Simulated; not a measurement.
# CaSnB2O9KN, r2SCAN: a self-consistent calculation at fixed positions

Program: an electronic-structure code (development build), plane waves with its own PAW datasets. The cell is a stack of two films. It was generated, and needn't be a real material.

## Input

Lengths are in Å, energies in eV and positions fractional. Keys for the starting density, mixing and convergence are left out.

```yaml
crystal:
  lattice:
    - [4.497489, -0.019102, -0.016225]
    - [0.023944, -5.659469, 0.006083]
    - [-0.027226, -0.008141, 7.696902]
  atoms:
    - { symbol: Ca, position: [0.123574, 0.176738, 0.180933] }
    - { symbol: Sn, position: [0.633984, 0.670587, 0.182297] }
    - { symbol: B, position: [0.631544, 0.059526, 0.464126] }
    - { symbol: B, position: [0.122317, 0.611506, 0.441893] }
    - { symbol: O, position: [0.742795, 0.967236, 0.29683] }
    - { symbol: O, position: [0.296241, 0.824692, 0.063883] }
    - { symbol: O, position: [0.342526, 0.073306, 0.481039] }
    - { symbol: O, position: [0.507906, 0.380838, 0.067746] }
    - { symbol: O, position: [0.96627, 0.520669, 0.302288] }
    - { symbol: O, position: [0.409042, 0.59403, 0.429825] }
    - { symbol: K, position: [0.855312, 0.997878, 0.780455] }
    - { symbol: "N", position: [0.432751, 0.494607, 0.824645] }
    - { symbol: O, position: [0.32927, 0.696592, 0.874935] }
    - { symbol: O, position: [0.652813, 0.496981, 0.727889] }
    - { symbol: O, position: [0.329975, 0.299788, 0.875591] }
kpoints:
  mp_grid: { grid: [4, 3, 3], shift: [0.5, 0.0, 0.5] }
magnetization:
  spin_polarized: false
scf:
  occupations: { method: fermi_dirac }
  lower_state_search: "off"
hamiltonian:
  pseudopotentials: { kind: paw }
  xc: r2scan
total_charge: -1
basis:
  ecutwfc: 500
```

## Result

- Free energy: -15200.7841 eV per cell, -1013.3856 eV per atom (its zero depends on the PAW datasets)
- Energy extrapolated to zero smearing: -15200.6866 eV per cell
- Valence electrons: 99
- k-points at the start of the run: 18
- Spin: not polarised

Electrons near each atom are the smooth valence density's integral over a sphere (radii in Å: Ca 1.40, Sn 1.40, B 1.15, O 0.95, K 1.40, N 1.02). The spheres may overlap, only waves up to 11 Å⁻¹ are summed, and the values aren't ionic charges.

| Atom | Electrons |
|---|---|
| Ca 1 | 8.60 |
| Sn 2 | 13.01 |
| B 3 | 4.20 |
| B 4 | 4.53 |
| O 5 | 5.90 |
| O 6 | 5.74 |
| O 7 | 5.84 |
| O 8 | 5.78 |
| O 9 | 5.98 |
| O 10 | 5.91 |
| K 11 | 7.87 |
| N 12 | 6.70 |
| O 13 | 6.00 |
| O 14 | 6.03 |
| O 15 | 6.04 |

Long-wave Fourier components of the smooth valence density, as its integral over the cell times exp(-iG·r), in electrons:

| h k l | d, Å | Re | Im |
|---|---|---|---|
| 0 0 1 | 7.697 | 10.8 | -14.0 |
| 0 1 0 | 5.659 | -8.79 | 6.84 |
| 0 1 1 | 4.564 | 0.71 | -0.13 |
| 0 1 -1 | 4.555 | -11.1 | 1.46 |
| 1 0 0 | 4.497 | -18.7 | -4.32 |
| 1 0 -1 | 3.895 | -8.44 | -1.34 |
| 1 0 1 | 3.871 | -2.06 | -8.85 |
| 0 0 2 | 3.848 | -13.8 | 6.50 |
| 1 1 0 | 3.536 | 6.96 | -5.30 |
| 1 -1 0 | 3.506 | 18.8 | 7.47 |
| 1 1 -1 | 3.218 | 20.5 | -18.1 |
| 1 1 1 | 3.208 | -2.44 | 11.6 |
| 1 -1 -1 | 3.199 | 6.29 | -0.06 |
| 0 1 2 | 3.186 | 2.86 | -4.63 |

This state isn't known to be the ground state.
